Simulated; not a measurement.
# F8Ag2Na2, PBE: a self-consistent calculation at fixed positions

Program: an electronic-structure code (development build), plane waves with its own PAW datasets. The cell is a slab in vacuum. It was generated, and needn't be a real material.

## Input

Lengths are in Å, energies in eV and positions fractional. Keys for the starting density, mixing and convergence are left out.

```yaml
crystal:
  lattice:
    - [6.395978, 0.0, 0.0]
    - [-1.8338, 6.121067, 0.0]
    - [0.0, 0.0, 17.18343974]
  atoms:
    - { symbol: F, position: [0.715593, 0.47275, 0.57063112] }
    - { symbol: F, position: [0.541742, 0.271235, 0.42786128] }
    - { symbol: F, position: [0.382832, 0.126355, 0.57236047] }
    - { symbol: F, position: [0.031082, 0.792308, 0.49708291] }
    - { symbol: F, position: [0.787665, 0.03427, 0.49642333] }
    - { symbol: F, position: [0.11174, 0.36663, 0.57625843] }
    - { symbol: F, position: [0.275357, 0.537434, 0.42207031] }
    - { symbol: F, position: [0.455097, 0.731581, 0.57459283] }
    - { symbol: Ag, position: [0.41206, 0.405037, 0.56902433] }
    - { symbol: Ag, position: [0.905827, 0.899008, 0.57792969] }
    - { symbol: Na, position: [0.411959, 0.898982, 0.45775835] }
    - { symbol: Na, position: [0.915738, 0.419396, 0.45878066] }
kpoints:
  mp_grid: { grid: [3, 3, 1], shift: [0.0, 0.5, 0.0] }
magnetization:
  spin_polarized: false
scf:
  occupations: { method: fermi_dirac }
hamiltonian:
  pseudopotentials: { kind: paw }
  xc: pbe
basis:
  ecutwfc: 420
efield:
  axis: 3
  dipole_correction: true
  amplitude: 0.175
```

## Result

- Free energy: -24613.9320 eV per cell, -2051.1610 eV per atom (its zero depends on the PAW datasets)
- Energy extrapolated to zero smearing: -24613.7992 eV per cell
- Valence electrons: 112
- k-points at the start of the run: 5
- Spin: not polarised

Electrons near each atom are the smooth valence density's integral over a sphere (radii in Å: F 0.96, Ag 1.40, Na 1.40). The spheres may overlap, only waves up to 11 Å⁻¹ are summed, and the values aren't ionic charges.

| Atom | Electrons |
|---|---|
| F 1 | 6.70 |
| F 2 | 6.53 |
| F 3 | 6.77 |
| F 4 | 6.70 |
| F 5 | 6.65 |
| F 6 | 6.69 |
| F 7 | 6.54 |
| F 8 | 6.64 |
| Ag 9 | 19.06 |
| Ag 10 | 18.20 |
| Na 11 | 8.30 |
| Na 12 | 8.29 |

Long-wave Fourier components of the smooth valence density, as the integral over the cell of the density times exp(-iG·r), in electrons:

| h k l | d, Å | Re | Im |
|---|---|---|---|
| 0 0 1 | 17.183 | -102 | 17.7 |
| 0 0 2 | 8.592 | 74.4 | -29.9 |
| 1 0 0 | 6.127 | -7.53 | -3.53 |
| 0 1 0 | 6.121 | -7.36 | -2.98 |
| 1 0 1 | 5.771 | 5.18 | 3.02 |
| 1 0 -1 | 5.771 | 7.17 | 2.22 |
| 0 1 1 | 5.766 | 5.22 | 3.04 |
| 0 1 -1 | 5.766 | 6.62 | 1.62 |
| 0 0 3 | 5.728 | -37.6 | 33.1 |
| 1 -1 0 | 5.128 | 14.3 | -0.86 |
| 1 0 2 | 4.988 | -0.93 | -0.52 |
| 1 0 -2 | 4.988 | -3.96 | 0.20 |
| 0 1 2 | 4.985 | -1.01 | -1.41 |
| 0 1 -2 | 4.985 | -3.02 | 0.36 |

This state isn't known to be the ground state.
